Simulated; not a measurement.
# Au2O2Ni, r2SCAN: a self-consistent calculation at fixed positions

Program: an electronic-structure code (development build), plane waves with its own PAW datasets. The cell is a known structure type with other elements put in, then strained and with its atoms displaced. It was generated, and needn't be a real material.

## Input

Lengths are in Å, energies in eV and positions fractional. Keys for the starting density, mixing and convergence are left out.

```yaml
crystal:
  lattice:
    - [2.829017, 0.039402, 0.031613]
    - [-1.380385, 2.452009, -0.065025]
    - [-1.316039, 0.647625, 7.790691]
  atoms:
    - { symbol: Au, position: [0.208357, 0.781989, 0.643104] }
    - { symbol: Au, position: [0.780724, 0.206606, 0.355493] }
    - { symbol: O, position: [0.373388, 0.622147, 0.12483] }
    - { symbol: O, position: [0.625601, 0.376264, 0.872528] }
    - { symbol: Ni, position: [0.007632, 0.000133, 0.000175] }
kpoints:
  mp_grid: { grid: [7, 7, 3], shift: [0.5, 0.5, 0.5] }
magnetization:
  spin_polarized: true
scf:
  occupations: { method: fermi_dirac, width: 0.0195 }
hamiltonian:
  pseudopotentials: { kind: paw }
  xc: r2scan
basis:
  ecutwfc: 500
```

## Result

- Free energy: -33305.7350 eV per cell, -6661.1470 eV per atom (its zero depends on the PAW datasets)
- Energy extrapolated to zero smearing: -33305.7335 eV per cell
- Valence electrons: 68
- k-points at the start of the run: 74
- Spin: collinear
- Total spin moment of the cell: about 0.9 μB

Electrons near each atom are the smooth valence density's integral over a sphere (radii in Å: Au 1.40, O 0.95, Ni 1.38). The spheres may overlap, only waves up to 11 Å⁻¹ are summed, and the values aren't ionic charges. The spin moments are the program's own, from other spheres that don't overlap.

| Atom | Electrons | Spin moment, μB |
|---|---|---|
| Au 1 | 17.95 | -0.02 |
| Au 2 | 17.95 | -0.02 |
| O 3 | 5.74 | -0.01 |
| O 4 | 5.73 | -0.01 |
| Ni 5 | 18.80 | 0.89 |

Long-wave Fourier components of the smooth valence density, as its integral over the cell times exp(-iG·r), in electrons:

| h k l | d, Å | Re | Im |
|---|---|---|---|
| 0 0 1 | 7.817 | 3.39 | -0.05 |
| 0 0 2 | 3.908 | 8.32 | -0.09 |
| 0 0 3 | 2.606 | 25.3 | 0.06 |
| 1 0 0 | 2.471 | 11.1 | -0.45 |
| 0 1 0 | 2.466 | 11.2 | 0.13 |
| 1 0 -1 | 2.431 | -4.91 | -1.07 |
| 1 -1 -1 | 2.402 | 10.4 | -0.52 |
| 0 1 1 | 2.397 | -4.93 | -0.70 |
| 1 -1 0 | 2.393 | -4.58 | -0.53 |
| 0 1 -1 | 2.309 | 15.3 | 0.37 |
| 1 0 1 | 2.288 | 15.3 | -0.23 |
| 1 -1 -2 | 2.210 | 15.1 | -0.49 |
| 1 0 -2 | 2.196 | 30.9 | -0.20 |
| 1 -1 1 | 2.189 | 30.9 | -0.46 |

This state isn't known to be the ground state.
